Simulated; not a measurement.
# YbGe, r2SCAN: a self-consistent calculation at fixed positions

Program: an electronic-structure code (development build), plane waves with its own PAW datasets. The cell is a known structure type with other elements put in, at an estimated volume. It was generated, and needn't be a real material.

## Input

Lengths are in Å, energies in eV and positions fractional. Keys for the starting density, mixing and convergence are left out.

```yaml
crystal:
  lattice:
    - [0.0, 2.862278, 2.862278]
    - [2.862278, 0.0, 2.862278]
    - [2.862278, 2.862278, 0.0]
  atoms:
    - { symbol: Yb, position: [0.0, 0.0, 0.0] }
    - { symbol: Ge, position: [0.5, 0.5, 0.5] }
kpoints:
  mp_grid: { grid: [5, 5, 5], shift: [0.0, 0.0, 0.0] }
magnetization:
  spin_polarized: false
scf:
  occupations: { method: fermi_dirac, width: 0.0196 }
  lower_state_search: standard
hamiltonian:
  pseudopotentials: { kind: paw }
  xc: r2scan
basis:
  ecutwfc: 500
```

## Result

- Free energy: -18109.5730 eV per cell, -9054.7865 eV per atom (its zero depends on the PAW datasets)
- Energy extrapolated to zero smearing: -18109.5675 eV per cell
- Valence electrons: 38
- k-points at the start of the run: 10
- Spin: not polarised

Electrons near each atom are the smooth valence density's integral over a sphere (radii in Å: Yb 1.40, Ge 1.40). The spheres may overlap, only waves up to 11 Å⁻¹ are summed, and the values aren't ionic charges.

| Atom | Electrons |
|---|---|
| Yb 1 | 22.01 |
| Ge 2 | 13.06 |

Long-wave Fourier components of the smooth valence density, as its integral over the cell times exp(-iG·r), in electrons:

| h k l | d, Å | Re | Im |
|---|---|---|---|
| 0 0 1 | 3.305 | 7.06 | 0.00 |
| 0 1 0 | 3.305 | 7.06 | 0.00 |
| 1 0 0 | 3.305 | 7.06 | 0.00 |
| 1 1 1 | 3.305 | 7.06 | 0.00 |
| 0 1 1 | 2.862 | 25.3 | 0.00 |
| 1 0 1 | 2.862 | 25.3 | 0.00 |
| 1 1 0 | 2.862 | 25.3 | 0.00 |
| 0 1 -1 | 2.024 | 19.4 | 0.00 |
| 1 0 -1 | 2.024 | 19.4 | 0.00 |
| 1 1 2 | 2.024 | 19.4 | 0.00 |
| 1 2 1 | 2.024 | 19.4 | 0.00 |
| 1 -1 0 | 2.024 | 19.4 | 0.00 |
| 2 1 1 | 2.024 | 19.4 | 0.00 |
| 0 1 2 | 1.726 | 3.57 | 0.00 |

This state isn't known to be the ground state.
